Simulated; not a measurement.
# CeZn5, r2SCAN: a self-consistent calculation at fixed positions

Program: an electronic-structure code (development build), plane waves with its own PAW datasets. The cell is a known structure type with other elements put in, then strained and with its atoms displaced. It was generated, and needn't be a real material.

## Input

Lengths are in Å, energies in eV and positions fractional. Keys for the starting density, mixing and convergence are left out.

```yaml
crystal:
  lattice:
    - [2.69845, 4.620731, -0.080667]
    - [-2.87682, 4.723713, 0.122794]
    - [-0.157888, 0.018874, 4.295357]
  atoms:
    - { symbol: Ce, position: [0.998132, 0.008179, 0.050918] }
    - { symbol: Zn, position: [0.510189, 0.48657, 0.531356] }
    - { symbol: Zn, position: [0.550784, 0.984475, 0.500168] }
    - { symbol: Zn, position: [0.979972, 0.530498, 0.558905] }
    - { symbol: Zn, position: [0.255382, 0.38703, 0.986382] }
    - { symbol: Zn, position: [0.672498, 0.673042, 0.953289] }
kpoints:
  mp_grid: { grid: [4, 4, 4], shift: [0.0, 0.5, 0.0] }
magnetization:
  spin_polarized: true
scf:
  occupations: { method: fermi_dirac }
hamiltonian:
  pseudopotentials: { kind: paw }
  xc: r2scan
basis:
  ecutwfc: 500
```

## Result

- Free energy: -23218.7676 eV per cell, -3869.7946 eV per atom (its zero depends on the PAW datasets)
- Energy extrapolated to zero smearing: -23218.7161 eV per cell
- Valence electrons: 72
- k-points at the start of the run: 32
- Spin: collinear
- Total spin moment of the cell: about 1.2 μB

Electrons near each atom are the smooth valence density's integral over a sphere (radii in Å: Ce 1.40, Zn 1.40). The spheres may overlap, only waves up to 11 Å⁻¹ are summed, and the values aren't ionic charges. The spin moments are the program's own, from other spheres that don't overlap.

| Atom | Electrons | Spin moment, μB |
|---|---|---|
| Ce 1 | 9.26 | 1.02 |
| Zn 2 | 11.30 | 0.00 |
| Zn 3 | 11.32 | 0.00 |
| Zn 4 | 11.60 | 0.00 |
| Zn 5 | 11.43 | 0.01 |
| Zn 6 | 11.46 | 0.00 |

Long-wave Fourier components of the smooth valence density, as its integral over the cell times exp(-iG·r), in electrons:

| h k l | d, Å | Re | Im |
|---|---|---|---|
| 0 1 0 | 4.858 | -14.7 | 4.09 |
| 1 0 0 | 4.702 | -7.09 | 4.07 |
| 1 1 0 | 4.670 | -14.3 | 2.37 |
| 0 0 1 | 4.287 | -2.75 | 7.04 |
| 0 1 1 | 3.327 | 0.01 | -8.57 |
| 1 0 -1 | 3.264 | 11.5 | -4.28 |
| 1 1 1 | 3.169 | 3.80 | -7.86 |
| 1 1 -1 | 3.147 | 1.34 | 1.94 |
| 0 1 -1 | 3.112 | 4.19 | 7.81 |
| 1 0 1 | 3.080 | 7.01 | -6.77 |
| 1 -1 0 | 2.781 | 10.4 | 5.84 |
| 1 2 0 | 2.760 | 11.5 | -4.64 |
| 2 1 0 | 2.675 | 8.75 | -0.42 |
| 0 2 0 | 2.429 | 21.2 | 0.85 |

This state isn't known to be the ground state. An open f shell has many self-consistent states, and a run often ends in a higher one.
